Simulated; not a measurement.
# H2Yb2Be2, r2SCAN: a self-consistent calculation at fixed positions

Program: an electronic-structure code (development build), plane waves with its own PAW datasets. The cell is a known structure type with other elements put in, at an estimated volume. It was generated, and needn't be a real material.

## Input

Lengths are in Å, energies in eV and positions fractional. Keys for the starting density, mixing and convergence are left out.

```yaml
crystal:
  lattice:
    - [3.67706655, 0.0, 0.0]
    - [0.0, 3.67706655, 0.0]
    - [0.0, 0.0, 6.09967347]
  atoms:
    - { symbol: H, position: [0.0, 0.5, 0.7783] }
    - { symbol: H, position: [0.5, 0.0, 0.2217] }
    - { symbol: Yb, position: [0.0, 0.5, 0.353] }
    - { symbol: Yb, position: [0.5, 0.0, 0.647] }
    - { symbol: Be, position: [0.0, 0.0, 0.0] }
    - { symbol: Be, position: [0.5, 0.5, 0.0] }
kpoints:
  mp_grid: { grid: [5, 5, 3], shift: [0.0, 0.0, 0.5] }
magnetization:
  spin_polarized: true
scf:
  occupations: { method: fermi_dirac }
hamiltonian:
  pseudopotentials: { kind: paw }
  xc: r2scan
basis:
  ecutwfc: 500
```

## Result

- Free energy: -27826.7958 eV per cell, -4637.7993 eV per atom (its zero depends on the PAW datasets)
- Energy extrapolated to zero smearing: -27826.7206 eV per cell
- Valence electrons: 54
- k-points at the start of the run: 12
- Spin: collinear, with every site's spin moment under 0.01 μB

Electrons near each atom are the smooth valence density's integral over a sphere (radii in Å: H 0.66, Yb 1.40, Be 1.31). The spheres may overlap, only waves up to 11 Å⁻¹ are summed, and the values aren't ionic charges.

| Atom | Electrons |
|---|---|
| H 1 | 0.54 |
| H 2 | 0.54 |
| Yb 3 | 22.18 |
| Yb 4 | 22.18 |
| Be 5 | 1.60 |
| Be 6 | 1.60 |

Long-wave Fourier components of the smooth valence density, as its integral over the cell times exp(-iG·r), in electrons:

| h k l | d, Å | Re | Im |
|---|---|---|---|
| 0 0 1 | 6.100 | -22.6 | 0.00 |
| 0 1 1 | 3.149 | 0.00 | 25.6 |
| 0 1 -1 | 3.149 | 0.00 | -25.6 |
| 1 0 1 | 3.149 | 0.00 | -25.6 |
| 1 0 -1 | 3.149 | 0.00 | 25.6 |
| 0 0 2 | 3.050 | -9.28 | 0.00 |
| 1 1 0 | 2.600 | -30.5 | 0.00 |
| 1 -1 0 | 2.600 | -30.5 | 0.00 |
| 1 1 1 | 2.392 | 17.1 | 0.00 |
| 1 1 -1 | 2.392 | 17.1 | 0.00 |
| 1 -1 1 | 2.392 | 17.1 | 0.00 |
| 1 -1 -1 | 2.392 | 17.1 | 0.00 |
| 0 1 2 | 2.348 | 0.00 | -26.9 |
| 0 1 -2 | 2.348 | 0.00 | 26.9 |

This state isn't known to be the ground state.
